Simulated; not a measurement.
# O8Ta2Hg2, r2SCAN: a self-consistent calculation at fixed positions

Program: an electronic-structure code (development build), plane waves with its own PAW datasets. The cell is a known structure type with other elements put in, at an estimated volume. It was generated, and needn't be a real material.

## Input

Lengths are in Å, energies in eV and positions fractional. Keys for the starting density, mixing and convergence are left out.

```yaml
crystal:
  lattice:
    - [4.88762, 0.0, 0.0]
    - [0.0, 5.843722, 0.0]
    - [-0.129783, 0.0, 5.216783]
  atoms:
    - { symbol: O, position: [0.23977, 0.11908, 0.59863] }
    - { symbol: O, position: [0.76023, 0.11908, 0.90137] }
    - { symbol: O, position: [0.76023, 0.88092, 0.40137] }
    - { symbol: O, position: [0.23977, 0.88092, 0.09863] }
    - { symbol: O, position: [0.28482, 0.39701, 0.06319] }
    - { symbol: O, position: [0.71518, 0.39701, 0.43681] }
    - { symbol: O, position: [0.71518, 0.60299, 0.93681] }
    - { symbol: O, position: [0.28482, 0.60299, 0.56319] }
    - { symbol: Ta, position: [0.5, 0.67397, 0.25] }
    - { symbol: Ta, position: [0.5, 0.32603, 0.75] }
    - { symbol: Hg, position: [0.0, 0.17845, 0.25] }
    - { symbol: Hg, position: [0.0, 0.82155, 0.75] }
kpoints:
  mp_grid: { grid: [4, 3, 4], shift: [0.0, 0.5, 0.0] }
magnetization:
  spin_polarized: false
scf:
  occupations: { method: fermi_dirac }
  lower_state_search: "off"
hamiltonian:
  pseudopotentials: { kind: paw }
  xc: r2scan
basis:
  ecutwfc: 500
```

## Result

- Free energy: -52092.7399 eV per cell, -4341.0617 eV per atom (its zero depends on the PAW datasets)
- Energy extrapolated to zero smearing: -52092.6491 eV per cell
- Valence electrons: 114
- k-points at the start of the run: 20
- Spin: not polarised

Electrons near each atom are the smooth valence density's integral over a sphere (radii in Å: O 0.95, Ta 1.40, Hg 1.40). The spheres may overlap, only waves up to 11 Å⁻¹ are summed, and the values aren't ionic charges.

| Atom | Electrons |
|---|---|
| O 1 | 5.72 |
| O 2 | 5.72 |
| O 3 | 5.72 |
| O 4 | 5.72 |
| O 5 | 5.76 |
| O 6 | 5.76 |
| O 7 | 5.76 |
| O 8 | 5.76 |
| Ta 9 | 11.73 |
| Ta 10 | 11.73 |
| Hg 11 | 18.67 |
| Hg 12 | 18.67 |

Long-wave Fourier components of the smooth valence density, as its integral over the cell times exp(-iG·r), in electrons:

| h k l | d, Å | Re | Im |
|---|---|---|---|
| 0 1 0 | 5.844 | 4.02 | 0.00 |
| 1 0 0 | 4.886 | 10.4 | 0.00 |
| 0 1 1 | 3.892 | -8.80 | 0.00 |
| 0 1 -1 | 3.892 | 8.80 | 0.00 |
| 1 1 0 | 3.748 | 24.2 | 0.00 |
| 1 -1 0 | 3.748 | 24.2 | 0.00 |
| 1 1 -1 | 3.072 | 33.2 | 0.00 |
| 1 -1 -1 | 3.072 | -33.2 | 0.00 |
| 1 1 1 | 3.017 | -32.3 | 0.00 |
| 1 -1 1 | 3.017 | 32.3 | 0.00 |
| 0 2 0 | 2.922 | -16.2 | 0.00 |
| 0 0 2 | 2.608 | -16.1 | 0.00 |
| 0 2 1 | 2.549 | -10.3 | 0.00 |
| 0 2 -1 | 2.549 | 10.3 | 0.00 |

This state isn't known to be the ground state.
